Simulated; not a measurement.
# In6As6Eu, PBE: a self-consistent calculation at fixed positions

Program: an electronic-structure code (development build), plane waves with its own PAW datasets. The system is an isolated atom, molecule or cluster in a periodic box.

## Input

Lengths are in Å, energies in eV and positions fractional. Keys for the starting density, mixing and convergence are left out.

```yaml
crystal:
  lattice:
    - [14.885032, 0.0, 0.0]
    - [0.0, 16.24851, 0.0]
    - [0.0, 0.0, 16.986253]
  atoms:
    - { symbol: In, position: [0.588193369, 0.466682816, 0.275539008], spin: 0.6 }
    - { symbol: As, position: [0.682839731, 0.580537717, 0.549633345], spin: 0.6 }
    - { symbol: In, position: [0.314435027, 0.519954142, 0.31857135], spin: 0.6 }
    - { symbol: As, position: [0.404312735, 0.635068481, 0.597253722], spin: 0.6 }
    - { symbol: Eu, position: [0.500763935, 0.496892267, 0.49550201], spin: -6.23 }
    - { symbol: In, position: [0.42656439, 0.288049518, 0.382771608], spin: 0.6 }
    - { symbol: In, position: [0.576256589, 0.711950482, 0.619797036], spin: 0.6 }
    - { symbol: As, position: [0.487126958, 0.591516058, 0.346054878], spin: 0.6 }
    - { symbol: As, position: [0.517436039, 0.402378378, 0.65748213], spin: 0.6 }
    - { symbol: In, position: [0.685564973, 0.472019337, 0.681039302], spin: 0.6 }
    - { symbol: As, position: [0.595734628, 0.369212842, 0.399001771], spin: 0.6 }
    - { symbol: In, position: [0.407569139, 0.528279778, 0.724460992], spin: 0.6 }
    - { symbol: As, position: [0.318847176, 0.419379049, 0.451407072], spin: 0.6 }
kpoints:
  mp_grid: { grid: [1, 1, 1], shift: [0.0, 0.0, 0.0] }
magnetization:
  spin_polarized: true
scf:
  occupations: { method: gaussian, width: 0.0306 }
  lower_state_search: "off"
hamiltonian:
  pseudopotentials: { kind: paw }
  xc: pbe
basis:
  ecutwfc: 420
```

## Result

- Free energy: -71482.3761 eV per cell, -5498.6443 eV per atom (its zero depends on the PAW datasets)
- Valence electrons: 185
- Spin: collinear
- Total spin moment of the cell: about -3.0 μB

Electrons near each atom are the smooth valence density's integral over a sphere (radii in Å: In 1.40, As 1.40, Eu 1.40). The spheres may overlap, only waves up to 11 Å⁻¹ are summed, and the values aren't ionic charges. The spin moments are the program's own, from other spheres that don't overlap.

| Atom | Electrons | Spin moment, μB |
|---|---|---|
| In 1 | 11.34 | 0.03 |
| As 2 | 13.72 | 0.30 |
| In 3 | 11.29 | 0.04 |
| As 4 | 13.75 | 0.28 |
| Eu 5 | 14.73 | -6.46 |
| In 6 | 11.28 | 0.01 |
| In 7 | 11.27 | 0.02 |
| As 8 | 13.78 | 0.30 |
| As 9 | 13.76 | 0.31 |
| In 10 | 11.29 | 0.03 |
| As 11 | 13.84 | 0.19 |
| In 12 | 11.29 | 0.05 |
| As 13 | 13.76 | 0.26 |

Long-wave Fourier components of the smooth valence density, as its integral over the cell times exp(-iG·r), in electrons:

| h k l | d, Å | Re | Im |
|---|---|---|---|
| 0 0 1 | 16.986 | -119 | -0.36 |
| 0 1 0 | 16.248 | -143 | -1.57 |
| 1 0 0 | 14.885 | -136 | 0.47 |
| 0 1 1 | 11.742 | 67.5 | 1.40 |
| 0 1 -1 | 11.742 | 109 | -0.29 |
| 1 0 1 | 11.195 | 71.0 | 0.41 |
| 1 0 -1 | 11.195 | 102 | -0.94 |
| 1 1 0 | 10.976 | 97.7 | 1.04 |
| 1 -1 0 | 10.976 | 106 | -1.57 |
| 1 1 1 | 9.219 | -28.3 | -0.93 |
| 1 1 -1 | 9.219 | -81.8 | 0.44 |
| 1 -1 1 | 9.219 | -73.7 | -0.52 |
| 1 -1 -1 | 9.219 | -66.1 | 2.13 |
| 0 0 2 | 8.493 | 1.05 | 1.13 |

This state isn't known to be the ground state.
